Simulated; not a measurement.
# B2Fe4, PBE: a self-consistent calculation at fixed positions

Program: an electronic-structure code (development build), plane waves with its own PAW datasets. The cell matches entry 1511153 of the Crystallography Open Database, at 1.032 times its volume per atom.

## Input

Lengths are in Å, energies in eV and positions fractional. Keys for the starting density, mixing and convergence are left out.

```yaml
crystal:
  lattice:
    - [-2.581739, 2.581739, 2.147153]
    - [2.581739, -2.581739, 2.147153]
    - [2.581739, 2.581739, -2.147153]
  atoms:
    - { symbol: B, position: [0.25, 0.25, 0.0] }
    - { symbol: B, position: [0.75, 0.75, 0.0] }
    - { symbol: Fe, position: [0.6661, 0.1661, 0.8322] }
    - { symbol: Fe, position: [0.1661, 0.3339, 0.5] }
    - { symbol: Fe, position: [0.3339, 0.8339, 0.1678] }
    - { symbol: Fe, position: [0.8339, 0.6661, 0.5] }
kpoints:
  mp_grid: { grid: [5, 5, 5], shift: [0.0, 0.0, 0.0] }
magnetization:
  spin_polarized: false
scf:
  occupations: { method: cold, width: 0.1281 }
  lower_state_search: "off"
hamiltonian:
  pseudopotentials: { kind: paw }
  xc: pbe
basis:
  ecutwfc: 420
```

## Result

- Free energy: -18234.3819 eV per cell, -3039.0636 eV per atom (its zero depends on the PAW datasets)
- Energy extrapolated to zero smearing: -18234.3752 eV per cell
- Valence electrons: 70
- k-points at the start of the run: 18
- Spin: not polarised

Electrons near each atom are the smooth valence density's integral over a sphere (radii in Å: B 1.15, Fe 1.40). The spheres may overlap, only waves up to 11 Å⁻¹ are summed, and the values aren't ionic charges.

| Atom | Electrons |
|---|---|
| B 1 | 3.03 |
| B 2 | 3.03 |
| Fe 3 | 16.19 |
| Fe 4 | 16.19 |
| Fe 5 | 16.19 |
| Fe 6 | 16.19 |

Long-wave Fourier components of the smooth valence density, as its integral over the cell times exp(-iG·r), in electrons:

| h k l | d, Å | Re | Im |
|---|---|---|---|
| 0 0 1 | 3.651 | -9.28 | 0.00 |
| 1 -1 0 | 3.651 | -9.28 | 0.00 |
| 1 -1 1 | 2.582 | -18.5 | 0.00 |
| 1 -1 -1 | 2.582 | -18.5 | 0.00 |
| 1 1 -1 | 2.147 | 34.4 | 0.00 |
| 0 1 1 | 2.034 | 25.5 | 0.00 |
| 0 1 -2 | 2.034 | -25.5 | 0.00 |
| 1 0 1 | 2.034 | -25.5 | 0.00 |
| 1 0 -2 | 2.034 | 25.5 | 0.00 |
| 1 -2 0 | 2.034 | -25.5 | 0.00 |
| 1 -2 1 | 2.034 | 25.5 | 0.00 |
| 2 -1 0 | 2.034 | 25.5 | 0.00 |
| 2 -1 -1 | 2.034 | -25.5 | 0.00 |
| 0 2 -1 | 1.851 | -8.46 | 0.00 |

This state isn't known to be the ground state.
